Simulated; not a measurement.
# ScAs, r2SCAN: a self-consistent calculation at fixed positions

Program: an electronic-structure code (development build), plane waves with its own PAW datasets. The cell is a known structure type with other elements put in, then strained and with its atoms displaced. It was generated, and needn't be a real material.

## Input

Lengths are in Å, energies in eV and positions fractional. Keys for the starting density, mixing and convergence are left out.

```yaml
crystal:
  lattice:
    - [-0.076899, 2.690847, 2.639451]
    - [2.569706, -0.007466, 2.570018]
    - [2.619824, 2.671533, -0.057585]
  atoms:
    - { symbol: Sc, position: [0.01588, 0.977027, 0.008741] }
    - { symbol: As, position: [0.516336, 0.500928, 0.492759] }
kpoints:
  mp_grid: { grid: [6, 6, 6], shift: [0.0, 0.0, 0.0] }
magnetization:
  spin_polarized: false
scf:
  occupations: { method: tetrahedron }
  lower_state_search: "off"
hamiltonian:
  pseudopotentials: { kind: paw }
  xc: r2scan
basis:
  ecutwfc: 500
```

## Result

- Free energy: -7008.1995 eV per cell, -3504.0998 eV per atom (its zero depends on the PAW datasets)
- Valence electrons: 26
- k-points at the start of the run: 112
- Spin: not polarised

Electrons near each atom are the smooth valence density's integral over a sphere (radii in Å: Sc 1.40, As 1.40). The spheres may overlap, only waves up to 11 Å⁻¹ are summed, and the values aren't ionic charges.

| Atom | Electrons |
|---|---|
| Sc 1 | 9.70 |
| As 2 | 14.50 |

Long-wave Fourier components of the smooth valence density, as the integral over the cell of the density times exp(-iG·r), in electrons:

| h k l | d, Å | Re | Im |
|---|---|---|---|
| 1 0 0 | 3.124 | -3.90 | 0.42 |
| 0 0 1 | 3.095 | -3.91 | -0.84 |
| 0 1 0 | 3.015 | -3.93 | 0.98 |
| 1 1 1 | 3.004 | -3.84 | 0.58 |
| 1 0 1 | 2.685 | 15.0 | -1.41 |
| 1 1 0 | 2.631 | 14.7 | -0.76 |
| 0 1 1 | 2.631 | 14.8 | 0.86 |
| 1 0 -1 | 1.907 | 10.4 | -1.17 |
| 1 -1 0 | 1.888 | 10.3 | -1.55 |
| 2 1 1 | 1.883 | 10.3 | -1.51 |
| 0 1 -1 | 1.875 | 10.3 | 0.39 |
| 1 1 2 | 1.870 | 10.3 | -0.36 |
| 1 2 1 | 1.817 | 9.87 | 0.03 |
| 2 0 1 | 1.627 | -2.70 | 0.16 |

This state isn't known to be the ground state.
